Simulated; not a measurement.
# LuZr3, a composed functional: a self-consistent calculation at fixed positions

Program: an electronic-structure code (development build), plane waves with its own PAW datasets. The cell is a known structure type with other elements put in, at an estimated volume. It was generated, and needn't be a real material.

## Input

Lengths are in Å, energies in eV and positions fractional. Keys for the starting density, mixing and convergence are left out.

```yaml
crystal:
  lattice:
    - [4.104902, 0.0, 0.0]
    - [0.0, 4.104902, 0.0]
    - [0.0, 0.0, 4.104902]
  atoms:
    - { symbol: Lu, position: [0.0, 0.0, 0.0] }
    - { symbol: Zr, position: [0.0, 0.5, 0.5] }
    - { symbol: Zr, position: [0.5, 0.0, 0.5] }
    - { symbol: Zr, position: [0.5, 0.5, 0.0] }
kpoints:
  mp_grid: { grid: [3, 3, 3], shift: [0, 0, 0] }
magnetization:
  spin_polarized: false
scf:
  occupations: { method: fermi_dirac, width: 0.0778 }
hamiltonian:
  pseudopotentials: { kind: paw }
  xc: { exchange: pbe, correlation: pbe, exx: { coeff: 0.32 } }
basis:
  ecutwfc: 420
```

## Result

The hybrid ran on the mesh above. Its free energy and density were then corrected to a 5×5×5 mesh, by adding the change that a PBE run showed between the two meshes.

- Free energy: -27283.9722 eV per cell, -6820.9930 eV per atom (its zero depends on the PAW datasets)
- Valence electrons: 61
- k-points at the start of the run: 4
- Spin: not polarised

Electrons near each atom are the smooth valence density's integral over a sphere (radii in Å: Lu 1.40, Zr 1.40). The spheres may overlap, only waves up to 11 Å⁻¹ are summed, and the values aren't ionic charges.

| Atom | Electrons |
|---|---|
| Lu 1 | 23.59 |
| Zr 2 | 10.60 |
| Zr 3 | 10.60 |
| Zr 4 | 10.60 |

Long-wave Fourier components of the smooth valence density, as its integral over the cell times exp(-iG·r), in electrons:

| h k l | d, Å | Re | Im |
|---|---|---|---|
| 0 0 1 | 4.105 | 12.1 | 0.00 |
| 0 1 0 | 4.105 | 12.1 | 0.00 |
| 1 0 0 | 4.105 | 12.1 | 0.00 |
| 0 1 1 | 2.903 | 11.2 | 0.00 |
| 0 1 -1 | 2.903 | 11.2 | 0.00 |
| 1 0 1 | 2.903 | 11.2 | 0.00 |
| 1 0 -1 | 2.903 | 11.2 | 0.00 |
| 1 1 0 | 2.903 | 11.2 | 0.00 |
| 1 -1 0 | 2.903 | 11.2 | 0.00 |
| 1 1 1 | 2.370 | 27.3 | 0.00 |
| 1 1 -1 | 2.370 | 27.3 | 0.00 |
| 1 -1 1 | 2.370 | 27.3 | 0.00 |
| 1 -1 -1 | 2.370 | 27.3 | 0.00 |
| 0 0 2 | 2.053 | 22.9 | 0.00 |

This state isn't known to be the ground state.
